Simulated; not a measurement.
# K4Cr2P4, PBE: a self-consistent calculation at fixed positions

Program: an electronic-structure code (development build), plane waves with its own PAW datasets. The cell is a known structure type with other elements put in, then strained and with its atoms displaced. It was generated, and needn't be a real material.

## Input

Lengths are in Å, energies in eV and positions fractional. Keys for the starting density, mixing and convergence are left out.

```yaml
crystal:
  lattice:
    - [6.336641, 0.022214, -0.007319]
    - [3.144745, -6.744818, -0.003587]
    - [0.006425, 6.0e-05, -5.472215]
  atoms:
    - { symbol: K, position: [0.784385, 0.42993, 0.750585] }
    - { symbol: K, position: [0.212049, 0.571515, 0.263558] }
    - { symbol: K, position: [0.416963, 0.16821, 0.751141] }
    - { symbol: K, position: [0.576641, 0.829362, 0.25821] }
    - { symbol: Cr, position: [0.002949, 0.995195, 0.007952] }
    - { symbol: Cr, position: [0.00454, 0.995046, 0.495504] }
    - { symbol: P, position: [0.273008, 0.789971, 0.74647] }
    - { symbol: P, position: [0.724815, 0.207291, 0.251495] }
    - { symbol: P, position: [0.062484, 0.205217, 0.246194] }
    - { symbol: P, position: [0.929378, 0.79485, 0.750522] }
kpoints:
  mp_grid: { grid: [3, 3, 4], shift: [0.5, 0.5, 0.0] }
magnetization:
  spin_polarized: false
scf:
  occupations: { method: gaussian, width: 0.1426 }
  lower_state_search: "off"
hamiltonian:
  pseudopotentials: { kind: paw }
  xc: pbe
basis:
  ecutwfc: 420
```

## Result

- Free energy: -15930.1575 eV per cell, -1593.0157 eV per atom (its zero depends on the PAW datasets)
- Energy extrapolated to zero smearing: -15930.1108 eV per cell
- Valence electrons: 84
- k-points at the start of the run: 19
- Spin: not polarised

Electrons near each atom are the smooth valence density's integral over a sphere (radii in Å: K 1.40, Cr 1.40, P 1.39). The spheres may overlap, only waves up to 11 Å⁻¹ are summed, and the values aren't ionic charges.

| Atom | Electrons |
|---|---|
| K 1 | 7.90 |
| K 2 | 7.91 |
| K 3 | 7.86 |
| K 4 | 7.86 |
| Cr 5 | 14.00 |
| Cr 6 | 14.00 |
| P 7 | 4.93 |
| P 8 | 4.94 |
| P 9 | 5.02 |
| P 10 | 4.93 |

Long-wave Fourier components of the smooth valence density, as its integral over the cell times exp(-iG·r), in electrons:

| h k l | d, Å | Re | Im |
|---|---|---|---|
| 0 1 0 | 6.756 | 23.7 | 0.92 |
| 1 0 0 | 5.753 | 21.2 | -0.64 |
| 1 1 0 | 5.722 | 21.7 | -0.07 |
| 0 0 1 | 5.472 | -0.94 | -0.94 |
| 0 1 -1 | 4.252 | -4.64 | 0.19 |
| 0 1 1 | 4.252 | 5.29 | -1.58 |
| 1 0 1 | 3.969 | -2.76 | -0.41 |
| 1 0 -1 | 3.961 | 3.16 | 1.40 |
| 1 1 1 | 3.959 | 2.28 | -1.36 |
| 1 1 -1 | 3.950 | -2.26 | 0.79 |
| 1 -1 0 | 3.683 | 11.9 | -1.16 |
| 1 2 0 | 3.659 | 12.6 | 0.74 |
| 0 2 0 | 3.378 | 13.5 | 1.01 |
| 2 1 0 | 3.168 | 35.8 | 0.19 |

This state isn't known to be the ground state.
